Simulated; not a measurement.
# S4Fe2K2, r2SCAN: a self-consistent calculation at fixed positions

Program: an electronic-structure code (development build), plane waves with its own PAW datasets. The cell is strained, with displaced atoms. It was generated, and needn't be a real material.

## Input

Lengths are in Å, energies in eV and positions fractional. Keys for the starting density, mixing and convergence are left out.

```yaml
crystal:
  lattice:
    - [3.592746, 5.696956, -0.025162]
    - [3.465693, -5.617548, -0.016042]
    - [2.098122, 0.02731, -4.928713]
  atoms:
    - { symbol: S, position: [0.303774, 0.091254, 0.891204] }
    - { symbol: S, position: [0.920984, 0.690498, 0.587089] }
    - { symbol: S, position: [0.689364, 0.916007, 0.113064] }
    - { symbol: S, position: [0.068415, 0.293359, 0.414826] }
    - { symbol: Fe, position: [0.977912, 0.002833, 0.745052] }
    - { symbol: Fe, position: [0.997594, 0.972617, 0.256194] }
    - { symbol: K, position: [0.349463, 0.639589, 0.748727] }
    - { symbol: K, position: [0.643082, 0.353498, 0.24651] }
kpoints:
  mp_grid: { grid: [3, 3, 4], shift: [0.0, 0.0, 0.5] }
magnetization:
  spin_polarized: true
scf:
  occupations: { method: fermi_dirac, width: 0.029 }
hamiltonian:
  pseudopotentials: { kind: paw }
  xc: r2scan
basis:
  ecutwfc: 500
```

## Result

- Free energy: -15687.9818 eV per cell, -1960.9977 eV per atom (its zero depends on the PAW datasets)
- Energy extrapolated to zero smearing: -15687.9818 eV per cell
- Valence electrons: 74
- k-points at the start of the run: 18
- Spin: collinear
- Total spin moment of the cell: about 0.0 μB

Electrons near each atom are the smooth valence density's integral over a sphere (radii in Å: S 1.32, Fe 1.40, K 1.40). The spheres may overlap, only waves up to 11 Å⁻¹ are summed, and the values aren't ionic charges. The spin moments are the program's own, from other spheres that don't overlap.

| Atom | Electrons | Spin moment, μB |
|---|---|---|
| S 1 | 5.38 | 0.02 |
| S 2 | 5.51 | 0.04 |
| S 3 | 5.42 | -0.01 |
| S 4 | 5.48 | -0.05 |
| Fe 5 | 15.92 | -3.12 |
| Fe 6 | 15.96 | 3.11 |
| K 7 | 7.81 | 0.00 |
| K 8 | 7.82 | 0.00 |

Long-wave Fourier components of the smooth valence density, as its integral over the cell times exp(-iG·r), in electrons:

| h k l | d, Å | Re | Im |
|---|---|---|---|
| 1 0 0 | 5.670 | 24.8 | 2.18 |
| 1 -1 0 | 5.656 | 27.7 | 0.04 |
| 0 1 0 | 5.573 | 24.3 | 1.63 |
| 0 0 1 | 4.916 | -1.67 | -0.04 |
| 1 0 1 | 4.589 | 2.20 | -0.01 |
| 0 1 1 | 4.532 | -2.15 | -0.66 |
| 1 -1 1 | 3.713 | -7.97 | -0.07 |
| 1 -1 -1 | 3.708 | 6.52 | -0.29 |
| 1 1 1 | 3.393 | -0.05 | 0.11 |
| 2 -1 0 | 3.288 | 30.5 | 1.69 |
| 1 1 0 | 3.239 | 25.2 | 3.74 |
| 1 -2 0 | 3.231 | 30.5 | -1.28 |
| 1 0 -1 | 3.203 | -16.3 | -0.34 |
| 0 1 -1 | 3.187 | 11.5 | 0.04 |

This state isn't known to be the ground state.
